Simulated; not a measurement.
# Ni3Se2Pb2, LDA with spin-orbit coupling: a self-consistent calculation at fixed positions

Program: an electronic-structure code (development build), plane waves with its own PAW datasets. The cell is strained, with displaced atoms. It was generated, and needn't be a real material.

## Input

Lengths are in Å, energies in eV and positions fractional. Keys for the starting density, mixing and convergence are left out.

```yaml
crystal:
  lattice:
    - [2.732778, 4.738303, -0.00153]
    - [-2.73803, 4.741336, -0.000721]
    - [0.001064, -3.160982, 4.639599]
  atoms:
    - { symbol: Ni, position: [0.947736, 0.02103, 0.482282], spin: 2, spin_axis: [0.00019, -0.56305, 0.82642] }
    - { symbol: Ni, position: [0.484736, 0.010398, 0.517459], spin: 2, spin_axis: [0.00019, -0.56305, 0.82642] }
    - { symbol: Ni, position: [0.987763, 0.503838, 0.498717], spin: 2, spin_axis: [0.00019, -0.56305, 0.82642] }
    - { symbol: Se, position: [0.245493, 0.254356, 0.842118] }
    - { symbol: Se, position: [0.705037, 0.721952, 0.134085] }
    - { symbol: Pb, position: [0.513908, 0.464812, 0.468527] }
    - { symbol: Pb, position: [0.027342, 0.978386, 0.997774] }
kpoints:
  mp_grid: { grid: [4, 4, 4], shift: [0.5, 0.0, 0.5] }
magnetization:
  noncollinear: true
  spin_orbit: true
scf:
  occupations: { method: fermi_dirac, width: 0.0238 }
hamiltonian:
  pseudopotentials: { kind: paw_fr }
  xc: lda
basis:
  ecutwfc: 420
```

## Result

- Free energy: -51367.3823 eV per cell, -7338.1975 eV per atom (its zero depends on the PAW datasets)
- Energy extrapolated to zero smearing: -51367.3776 eV per cell
- Valence electrons: 114
- k-points at the start of the run: 64
- Spin: spinor wavefunctions, with every site's spin moment under 0.01 μB

Electrons near each atom are the smooth valence density's integral over a sphere (radii in Å: Ni 1.38, Se 1.40, Pb 1.40). The spheres may overlap, only waves up to 11 Å⁻¹ are summed, and the values aren't ionic charges.

| Atom | Electrons |
|---|---|
| Ni 1 | 18.23 |
| Ni 2 | 17.85 |
| Ni 3 | 17.82 |
| Se 4 | 15.38 |
| Se 5 | 15.26 |
| Pb 6 | 12.21 |
| Pb 7 | 12.07 |

Long-wave Fourier components of the smooth valence density, as its integral over the cell times exp(-iG·r), in electrons:

| h k l | d, Å | Re | Im |
|---|---|---|---|
| 0 0 1 | 4.639 | -31.0 | -0.84 |
| 0 1 0 | 4.487 | 13.1 | -3.78 |
| 1 1 -1 | 4.487 | 4.89 | 0.04 |
| 1 0 0 | 4.483 | 11.5 | 3.42 |
| 0 1 -1 | 3.918 | -17.3 | 3.87 |
| 1 1 0 | 3.917 | -20.4 | -2.93 |
| 1 0 -1 | 3.916 | -18.4 | -7.31 |
| 1 1 -2 | 2.805 | 10.7 | -5.56 |
| 0 1 1 | 2.805 | 15.2 | 8.51 |
| 1 0 1 | 2.803 | 16.2 | -3.90 |
| 1 2 -1 | 2.738 | 19.2 | 7.37 |
| 1 -1 0 | 2.735 | 19.0 | -0.02 |
| 2 1 -1 | 2.735 | 20.1 | -3.23 |
| 0 1 -2 | 2.400 | -6.12 | 1.05 |

This state isn't known to be the ground state.
